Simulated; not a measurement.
# F6Nb4Cr, PBE: a self-consistent calculation at fixed positions

Program: an electronic-structure code (development build), plane waves with its own PAW datasets. The system is an isolated atom, molecule or cluster in a periodic box.

## Input

Lengths are in Å, energies in eV and positions fractional. Keys for the starting density, mixing and convergence are left out.

```yaml
crystal:
  lattice:
    - [13.43236, 0.0, 0.0]
    - [0.0, 14.580405, 0.0]
    - [0.0, 0.0, 14.208459]
  atoms:
    - { symbol: F, position: [0.353063325, 0.544335781, 0.408600517] }
    - { symbol: Nb, position: [0.423678861, 0.695754187, 0.687789706], spin: 1 }
    - { symbol: Cr, position: [0.501129509, 0.496164191, 0.500015076], spin: 3 }
    - { symbol: F, position: [0.465812399, 0.595128047, 0.596565408] }
    - { symbol: F, position: [0.587603813, 0.59381151, 0.432399736] }
    - { symbol: F, position: [0.536140582, 0.396953162, 0.408905803] }
    - { symbol: F, position: [0.417853631, 0.406505765, 0.567267682] }
    - { symbol: F, position: [0.638818371, 0.455363329, 0.601460557] }
    - { symbol: Nb, position: [0.669750708, 0.677863787, 0.361208033], spin: 1 }
    - { symbol: Nb, position: [0.330249292, 0.315512269, 0.642401364], spin: 1 }
    - { symbol: Nb, position: [0.576065552, 0.304245813, 0.312210294], spin: 1 }
kpoints:
  mp_grid: { grid: [1, 1, 1], shift: [0.0, 0.0, 0.0] }
magnetization:
  spin_polarized: true
scf:
  occupations: { method: cold, width: 0.079 }
hamiltonian:
  pseudopotentials: { kind: paw }
  xc: pbe
basis:
  ecutwfc: 420
```

## Result

- Free energy: -26415.3014 eV per cell, -2401.3910 eV per atom (its zero depends on the PAW datasets)
- Energy extrapolated to zero smearing: -26415.2937 eV per cell
- Valence electrons: 108
- k-points at the start of the run: 1
- Spin: collinear
- Total spin moment of the cell: about 20.0 μB

Electrons near each atom are the smooth valence density's integral over a sphere (radii in Å: F 0.96, Nb 1.40, Cr 1.40). The spheres may overlap, only waves up to 11 Å⁻¹ are summed, and the values aren't ionic charges. The spin moments are the program's own, from other spheres that don't overlap.

| Atom | Electrons | Spin moment, μB |
|---|---|---|
| F 1 | 6.56 | -0.08 |
| Nb 2 | 11.10 | 1.49 |
| Cr 3 | 13.04 | 2.81 |
| F 4 | 6.71 | 0.01 |
| F 5 | 6.74 | 0.01 |
| F 6 | 6.73 | 0.01 |
| F 7 | 6.71 | 0.01 |
| F 8 | 6.56 | -0.07 |
| Nb 9 | 11.22 | 1.30 |
| Nb 10 | 11.08 | 1.55 |
| Nb 11 | 11.14 | 1.43 |

Long-wave Fourier components of the smooth valence density, as its integral over the cell times exp(-iG·r), in electrons:

| h k l | d, Å | Re | Im |
|---|---|---|---|
| 0 1 0 | 14.580 | -69.3 | -0.84 |
| 0 0 1 | 14.209 | -74.9 | 0.76 |
| 1 0 0 | 13.432 | -81.8 | 0.11 |
| 0 1 1 | 10.176 | 50.5 | 0.15 |
| 0 1 -1 | 10.176 | 56.8 | 0.86 |
| 1 1 0 | 9.879 | 46.9 | 0.40 |
| 1 -1 0 | 9.879 | 61.9 | -1.28 |
| 1 0 1 | 9.761 | 81.9 | -0.86 |
| 1 0 -1 | 9.761 | 33.7 | 0.59 |
| 1 1 1 | 8.111 | -33.2 | -0.10 |
| 1 1 -1 | 8.111 | -38.5 | -0.81 |
| 1 -1 1 | 8.111 | -68.0 | 1.62 |
| 1 -1 -1 | 8.111 | -32.8 | 0.11 |
| 0 2 0 | 7.290 | 2.27 | 0.23 |

This state isn't known to be the ground state.
